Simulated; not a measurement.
# Ti11O24, PBE: a self-consistent calculation at fixed positions

Program: an electronic-structure code (development build), plane waves with its own PAW datasets. The cell is a crystal's, with a point defect. It was generated, and needn't be a real material.

## Input

Lengths are in Å, energies in eV and positions fractional. Keys for the starting density, mixing and convergence are left out.

```yaml
crystal:
  lattice:
    - [4.60613821, 4.60613821, 0.0]
    - [-4.60613821, 4.60613821, 0.0]
    - [0.0, 0.0, 8.91287745]
  atoms:
    - { symbol: Ti, position: [0.0, 0.0, 0.333333333] }
    - { symbol: Ti, position: [0.0, 0.0, 0.666666667] }
    - { symbol: Ti, position: [0.5, 0.5, 0.0] }
    - { symbol: Ti, position: [0.5, 0.5, 0.333333333] }
    - { symbol: Ti, position: [0.5, 0.5, 0.666666667] }
    - { symbol: Ti, position: [0.5, 0.0, 0.166666667] }
    - { symbol: Ti, position: [0.5, 0.0, 0.5] }
    - { symbol: Ti, position: [0.5, 0.0, 0.833333333] }
    - { symbol: Ti, position: [0.0, 0.5, 0.166666667] }
    - { symbol: Ti, position: [0.0, 0.5, 0.5] }
    - { symbol: Ti, position: [0.0, 0.5, 0.833333333] }
    - { symbol: O, position: [0.316936129, 0.0, 0.0], spin: 0.1667 }
    - { symbol: O, position: [0.304, 0.0, 0.333333333] }
    - { symbol: O, position: [0.304, 0.0, 0.666666667] }
    - { symbol: O, position: [0.804, 0.5, 0.0] }
    - { symbol: O, position: [0.804, 0.5, 0.333333333] }
    - { symbol: O, position: [0.804, 0.5, 0.666666667] }
    - { symbol: O, position: [0.683063871, 0.0, 0.0], spin: 0.1667 }
    - { symbol: O, position: [0.696, 0.0, 0.333333333] }
    - { symbol: O, position: [0.696, 0.0, 0.666666667] }
    - { symbol: O, position: [0.196, 0.5, 0.0] }
    - { symbol: O, position: [0.196, 0.5, 0.333333333] }
    - { symbol: O, position: [0.196, 0.5, 0.666666667] }
    - { symbol: O, position: [0.5, 0.696, 0.166666667] }
    - { symbol: O, position: [0.5, 0.696, 0.5] }
    - { symbol: O, position: [0.5, 0.696, 0.833333333] }
    - { symbol: O, position: [0.0, 0.204431993, 0.173836729], spin: 0.1667 }
    - { symbol: O, position: [0.0, 0.196, 0.5] }
    - { symbol: O, position: [0.0, 0.204431993, 0.826163271], spin: 0.1667 }
    - { symbol: O, position: [0.5, 0.304, 0.166666667] }
    - { symbol: O, position: [0.5, 0.304, 0.5] }
    - { symbol: O, position: [0.5, 0.304, 0.833333333] }
    - { symbol: O, position: [0.0, 0.795568007, 0.173836729], spin: 0.1667 }
    - { symbol: O, position: [0.0, 0.804, 0.5] }
    - { symbol: O, position: [0.0, 0.795568007, 0.826163271], spin: 0.1667 }
kpoints:
  mp_grid: { grid: [3, 3, 2], shift: [0.5, 0.5, 0.5] }
magnetization:
  spin_polarized: true
scf:
  occupations: { method: fermi_dirac, width: 0.0679 }
hamiltonian:
  pseudopotentials: { kind: paw }
  xc: pbe
basis:
  ecutwfc: 420
total_charge: -3
```

## Result

- Free energy: -41124.7410 eV per cell, -1174.9926 eV per atom (its zero depends on the PAW datasets)
- Energy extrapolated to zero smearing: -41124.6758 eV per cell
- Valence electrons: 279
- k-points at the start of the run: 4
- Spin: collinear

Electrons near each atom are the smooth valence density's integral over a sphere (radii in Å: Ti 1.40, O 0.95). The spheres may overlap, only waves up to 11 Å⁻¹ are summed, and the values aren't ionic charges. The spin moments are the program's own, from other spheres that don't overlap.

| Atom | Electrons | Spin moment, μB |
|---|---|---|
| Ti 1 | 11.98 | -0.01 |
| Ti 2 | 11.98 | -0.01 |
| Ti 3 | 11.94 | 0.00 |
| Ti 4 | 11.96 | 0.00 |
| Ti 5 | 11.96 | 0.00 |
| Ti 6 | 12.13 | -0.01 |
| Ti 7 | 11.97 | 0.00 |
| Ti 8 | 12.13 | -0.01 |
| Ti 9 | 12.13 | -0.01 |
| Ti 10 | 11.96 | 0.00 |
| Ti 11 | 12.13 | -0.01 |
| O 12 | 5.65 | 0.15 |
| O 13 | 5.79 | 0.01 |
| O 14 | 5.79 | 0.01 |
| O 15 | 5.78 | 0.01 |
| O 16 | 5.79 | 0.01 |
| O 17 | 5.79 | 0.01 |
| O 18 | 5.65 | 0.15 |
| O 19 | 5.79 | 0.01 |
| O 20 | 5.79 | 0.01 |
| O 21 | 5.78 | 0.01 |
| O 22 | 5.79 | 0.01 |
| O 23 | 5.79 | 0.01 |
| O 24 | 5.78 | 0.00 |
| O 25 | 5.79 | 0.00 |
| O 26 | 5.78 | 0.00 |
| O 27 | 5.65 | 0.09 |
| O 28 | 5.80 | 0.01 |
| O 29 | 5.65 | 0.09 |
| O 30 | 5.78 | 0.00 |
| O 31 | 5.79 | 0.00 |
| O 32 | 5.78 | 0.00 |
| O 33 | 5.65 | 0.09 |
| O 34 | 5.80 | 0.01 |
| O 35 | 5.65 | 0.09 |

Long-wave Fourier components of the smooth valence density, as its integral over the cell times exp(-iG·r), in electrons:

| h k l | d, Å | Re | Im |
|---|---|---|---|
| 0 0 1 | 8.913 | -11.8 | 0.00 |
| 0 1 0 | 6.514 | -11.3 | 0.00 |
| 1 0 0 | 6.514 | -10.9 | 0.00 |
| 0 1 1 | 5.259 | -10.4 | 0.00 |
| 0 1 -1 | 5.259 | -10.4 | 0.00 |
| 1 0 1 | 5.259 | -11.3 | 0.00 |
| 1 0 -1 | 5.259 | -11.3 | 0.00 |
| 1 1 0 | 4.606 | -11.1 | 0.00 |
| 1 -1 0 | 4.606 | -11.1 | 0.00 |
| 0 0 2 | 4.456 | -10.7 | 0.00 |
| 1 1 1 | 4.092 | -10.2 | 0.00 |
| 1 1 -1 | 4.092 | -10.2 | 0.00 |
| 1 -1 1 | 4.092 | -10.2 | 0.00 |
| 1 -1 -1 | 4.092 | -10.2 | 0.00 |

This state isn't known to be the ground state.
